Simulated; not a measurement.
# Sn2P2O6H2, BLYP: a self-consistent calculation at fixed positions

Program: an electronic-structure code (development build), plane waves with its own PAW datasets. The cell is a known structure type with other elements put in, at an estimated volume, with no exact symmetry. It was generated, and needn't be a real material.

## Input

Lengths are in Å, energies in eV and positions fractional. Keys for the starting density, mixing and convergence are left out.

```yaml
crystal:
  lattice:
    - [4.57252307, 0.0428592, 4.02119337]
    - [3.47326293, -6.48920931, -0.07599892]
    - [2.44328978, -0.00315257, -4.12198389]
  atoms:
    - { symbol: Sn, position: [0.76108, 0.271397, 0.827578] }
    - { symbol: Sn, position: [0.02781, 0.734313, 0.597248] }
    - { symbol: P, position: [0.35959, 0.282365, 0.256524] }
    - { symbol: P, position: [0.639645, 0.719104, 0.034212] }
    - { symbol: O, position: [0.596605, 0.162249, 0.180261] }
    - { symbol: O, position: [0.758436, 0.840314, 0.842568] }
    - { symbol: O, position: [0.151899, 0.432421, 0.967009] }
    - { symbol: O, position: [0.585086, 0.559891, 0.906718] }
    - { symbol: O, position: [0.407132, 0.389222, 0.485715] }
    - { symbol: O, position: [0.784581, 0.618287, 0.372625] }
    - { symbol: H, position: [0.272284, 0.144851, 0.375383] }
    - { symbol: H, position: [0.412692, 0.856262, 0.022124] }
kpoints:
  mp_grid: { grid: [4, 3, 4], shift: [0.5, 0.0, 0.0] }
magnetization:
  spin_polarized: false
scf:
  occupations: { method: fermi_dirac }
  lower_state_search: "off"
hamiltonian:
  pseudopotentials: { kind: paw }
  xc: blyp
basis:
  ecutwfc: 420
```

## Result

- Free energy: -17052.0445 eV per cell, -1421.0037 eV per atom (its zero depends on the PAW datasets)
- Energy extrapolated to zero smearing: -17052.0445 eV per cell
- Valence electrons: 76
- k-points at the start of the run: 24
- Spin: not polarised

Electrons near each atom are the smooth valence density's integral over a sphere (radii in Å: Sn 1.40, P 1.39, O 0.95, H 0.66). The spheres may overlap, only waves up to 11 Å⁻¹ are summed, and the values aren't ionic charges.

| Atom | Electrons |
|---|---|
| Sn 1 | 12.07 |
| Sn 2 | 12.04 |
| P 3 | 8.47 |
| P 4 | 8.45 |
| O 5 | 5.84 |
| O 6 | 5.85 |
| O 7 | 5.88 |
| O 8 | 5.88 |
| O 9 | 5.88 |
| O 10 | 5.88 |
| H 11 | 0.83 |
| H 12 | 0.80 |

Long-wave Fourier components of the smooth valence density, as its integral over the cell times exp(-iG·r), in electrons:

| h k l | d, Å | Re | Im |
|---|---|---|---|
| 0 1 0 | 6.509 | -16.2 | -0.07 |
| 1 0 0 | 5.465 | -2.56 | 17.4 |
| 1 1 0 | 5.409 | -1.75 | 17.0 |
| 0 0 1 | 4.430 | 5.04 | 10.4 |
| 0 1 1 | 4.426 | -5.05 | -10.7 |
| 1 0 -1 | 4.086 | 0.07 | -0.52 |
| 1 -1 0 | 3.536 | 3.02 | -9.65 |
| 1 2 0 | 3.490 | 1.49 | -9.21 |
| 1 -1 -1 | 3.474 | -1.41 | 20.5 |
| 1 1 -1 | 3.448 | 0.82 | -20.4 |
| 1 1 1 | 3.406 | -0.15 | 0.02 |
| 0 2 0 | 3.254 | -16.9 | 0.95 |
| 0 1 -1 | 3.193 | 5.06 | -5.45 |
| 0 2 1 | 3.189 | -5.84 | -4.69 |

This state isn't known to be the ground state.
